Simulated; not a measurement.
# IrNb, LDA: a self-consistent calculation at fixed positions

Program: an electronic-structure code (development build), plane waves with its own PAW datasets. The cell matches entry 2310164 of the Crystallography Open Database, at 0.966 times its volume per atom.

## Input

Lengths are in Å, energies in eV and positions fractional. Keys for the starting density, mixing and convergence are left out.

```yaml
crystal:
  lattice:
    - [2.81538054, 0.0, 0.0]
    - [0.0, 2.81538054, 0.0]
    - [0.0, 0.0, 3.81875527]
  atoms:
    - { symbol: Ir, position: [0.0, 0.0, 0.0], spin: 1, spin_axis: [-0.80289, 0.20172, -0.56095] }
    - { symbol: Nb, position: [0.5, 0.5, 0.5], spin: 1, spin_axis: [0.63668, 0.55365, 0.53675] }
kpoints:
  mp_grid: { grid: [6, 6, 5], shift: [0.0, 0.0, 0.0] }
magnetization:
  noncollinear: true
  spin_orbit: false
scf:
  occupations: { method: fermi_dirac, width: 0.0249 }
hamiltonian:
  pseudopotentials: { kind: paw }
  xc: lda
basis:
  ecutwfc: 420
```

## Result

- Free energy: -16107.0433 eV per cell, -8053.5217 eV per atom (its zero depends on the PAW datasets)
- Energy extrapolated to zero smearing: -16107.0417 eV per cell
- Valence electrons: 30
- k-points at the start of the run: 30
- Spin: spinor wavefunctions, with every site's spin moment under 0.01 μB

Electrons near each atom are the smooth valence density's integral over a sphere (radii in Å: Ir 1.40, Nb 1.40). The spheres may overlap, only waves up to 11 Å⁻¹ are summed, and the values aren't ionic charges.

| Atom | Electrons |
|---|---|
| Ir 1 | 16.29 |
| Nb 2 | 11.69 |

Long-wave Fourier components of the smooth valence density, as its integral over the cell times exp(-iG·r), in electrons:

| h k l | d, Å | Re | Im |
|---|---|---|---|
| 0 0 1 | 3.819 | 3.54 | 0.00 |
| 0 1 0 | 2.815 | 3.04 | 0.00 |
| 1 0 0 | 2.815 | 3.04 | 0.00 |
| 0 1 1 | 2.266 | 11.6 | 0.00 |
| 0 1 -1 | 2.266 | 11.6 | 0.00 |
| 1 0 1 | 2.266 | 11.6 | 0.00 |
| 1 0 -1 | 2.266 | 11.6 | 0.00 |
| 1 1 0 | 1.991 | 9.22 | 0.00 |
| 1 -1 0 | 1.991 | 9.22 | 0.00 |
| 0 0 2 | 1.909 | 8.51 | 0.00 |
| 1 1 1 | 1.765 | 1.56 | 0.00 |
| 1 1 -1 | 1.765 | 1.56 | 0.00 |
| 1 -1 1 | 1.765 | 1.56 | 0.00 |
| 1 -1 -1 | 1.765 | 1.56 | 0.00 |

This state isn't known to be the ground state.
